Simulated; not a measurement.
# SeBr6Cs2, r2SCAN0: a self-consistent calculation at fixed positions

Program: an electronic-structure code (development build), plane waves with its own PAW datasets. The cell is a known structure type with other elements put in, at an estimated volume. It was generated, and needn't be a real material.

## Input

Lengths are in Å, energies in eV and positions fractional. Keys for the starting density, mixing and convergence are left out.

```yaml
crystal:
  lattice:
    - [0.0, 5.470444, 5.470444]
    - [5.470444, 0.0, 5.470444]
    - [5.470444, 5.470444, 0.0]
  atoms:
    - { symbol: Se, position: [0.0, 0.0, 0.0] }
    - { symbol: Br, position: [0.76322, 0.23678, 0.23678] }
    - { symbol: Br, position: [0.23678, 0.76322, 0.23678] }
    - { symbol: Br, position: [0.23678, 0.76322, 0.76322] }
    - { symbol: Br, position: [0.76322, 0.23678, 0.76322] }
    - { symbol: Br, position: [0.23678, 0.23678, 0.76322] }
    - { symbol: Br, position: [0.76322, 0.76322, 0.23678] }
    - { symbol: Cs, position: [0.25, 0.25, 0.25] }
    - { symbol: Cs, position: [0.75, 0.75, 0.75] }
kpoints:
  mp_grid: { grid: [2, 2, 2], shift: [0, 0, 0] }
magnetization:
  spin_polarized: false
scf:
  occupations: { method: gaussian, width: 0.0106 }
hamiltonian:
  pseudopotentials: { kind: paw }
  xc: r2scan0
basis:
  ecutwfc: 500
```

## Result

The hybrid ran on the mesh above. Its free energy and density were then corrected to a 3×3×3 mesh, by adding the change that an r2SCAN run showed between the two meshes.

- Free energy: -33613.1037 eV per cell, -3734.7893 eV per atom (its zero depends on the PAW datasets)
- Valence electrons: 76
- k-points at the start of the run: 3
- Spin: not polarised

Electrons near each atom are the smooth valence density's integral over a sphere (radii in Å: Se 1.40, Br 1.40, Cs 1.40). The spheres may overlap, only waves up to 11 Å⁻¹ are summed, and the values aren't ionic charges.

| Atom | Electrons |
|---|---|
| Se 1 | 14.66 |
| Br 2 | 6.05 |
| Br 3 | 6.05 |
| Br 4 | 6.05 |
| Br 5 | 6.05 |
| Br 6 | 6.05 |
| Br 7 | 6.05 |
| Cs 8 | 6.67 |
| Cs 9 | 6.67 |

Long-wave Fourier components of the smooth valence density, as its integral over the cell times exp(-iG·r), in electrons:

| h k l | d, Å | Re | Im |
|---|---|---|---|
| 0 0 1 | 6.317 | 17.1 | 0.00 |
| 0 1 0 | 6.317 | 17.1 | 0.00 |
| 1 0 0 | 6.317 | 17.1 | 0.00 |
| 1 1 1 | 6.317 | 17.1 | 0.00 |
| 0 1 1 | 5.470 | 12.3 | 0.00 |
| 1 0 1 | 5.470 | 12.3 | 0.00 |
| 1 1 0 | 5.470 | 12.3 | 0.00 |
| 0 1 -1 | 3.868 | 12.9 | 0.00 |
| 1 0 -1 | 3.868 | 12.9 | 0.00 |
| 1 1 2 | 3.868 | 12.9 | 0.00 |
| 1 2 1 | 3.868 | 12.9 | 0.00 |
| 1 -1 0 | 3.868 | 12.9 | 0.00 |
| 2 1 1 | 3.868 | 12.9 | 0.00 |
| 0 1 2 | 3.299 | 10.6 | 0.00 |

This state isn't known to be the ground state.
